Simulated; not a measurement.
# Cs2C2, r2SCAN: a self-consistent calculation at fixed positions

Program: an electronic-structure code (development build), plane waves with its own PAW datasets. The cell is a crystal's, with a point defect. It was generated, and needn't be a real material.

## Input

Lengths are in Å, energies in eV and positions fractional. Keys for the starting density, mixing and convergence are left out.

```yaml
crystal:
  lattice:
    - [2.715249, 4.748059, -0.027887]
    - [-2.769731, 4.779514, -0.039415]
    - [0.010859, -0.036605, 5.223812]
  atoms:
    - { symbol: Cs, position: [0.327677, 0.342459, 0.276831] }
    - { symbol: Cs, position: [0.655557, 0.671232, 0.724218] }
    - { symbol: C, position: [0.007305, 0.997105, 0.368321] }
    - { symbol: C, position: [0.004362, 0.993355, 0.617623] }
kpoints:
  mp_grid: { grid: [4, 4, 4], shift: [0.0, 0.5, 0.5] }
magnetization:
  spin_polarized: false
scf:
  occupations: { method: methfessel_paxton, width: 0.0262 }
  lower_state_search: "off"
hamiltonian:
  pseudopotentials: { kind: paw }
  xc: r2scan
basis:
  ecutwfc: 500
```

## Result

- Free energy: -11873.6645 eV per cell, -2968.4161 eV per atom (its zero depends on the PAW datasets)
- Energy extrapolated to zero smearing: -11873.6645 eV per cell
- Valence electrons: 26
- k-points at the start of the run: 32
- Spin: not polarised

Electrons near each atom are the smooth valence density's integral over a sphere (radii in Å: Cs 1.40, C 1.06). The spheres may overlap, only waves up to 11 Å⁻¹ are summed, and the values aren't ionic charges.

| Atom | Electrons |
|---|---|
| Cs 1 | 6.69 |
| Cs 2 | 6.69 |
| C 3 | 4.04 |
| C 4 | 4.04 |

Long-wave Fourier components of the smooth valence density, as its integral over the cell times exp(-iG·r), in electrons:

| h k l | d, Å | Re | Im |
|---|---|---|---|
| 0 0 1 | 5.223 | -6.87 | -0.21 |
| 0 1 0 | 4.777 | 1.33 | 0.45 |
| 1 1 0 | 4.763 | 1.78 | -0.10 |
| 1 0 0 | 4.730 | 1.33 | -0.55 |
| 1 1 -1 | 3.544 | -10.1 | 0.11 |
| 0 1 -1 | 3.544 | 3.71 | -0.23 |
| 1 0 -1 | 3.512 | 3.63 | 0.70 |
| 0 1 1 | 3.507 | -9.88 | -0.01 |
| 1 0 1 | 3.500 | -9.85 | -0.31 |
| 1 1 1 | 3.495 | 3.59 | -0.10 |
| 1 2 0 | 2.762 | 9.18 | -0.06 |
| 1 -1 0 | 2.742 | 9.03 | 0.17 |
| 2 1 0 | 2.735 | 8.98 | 0.11 |
| 0 0 2 | 2.612 | -4.06 | 0.02 |

This state isn't known to be the ground state.
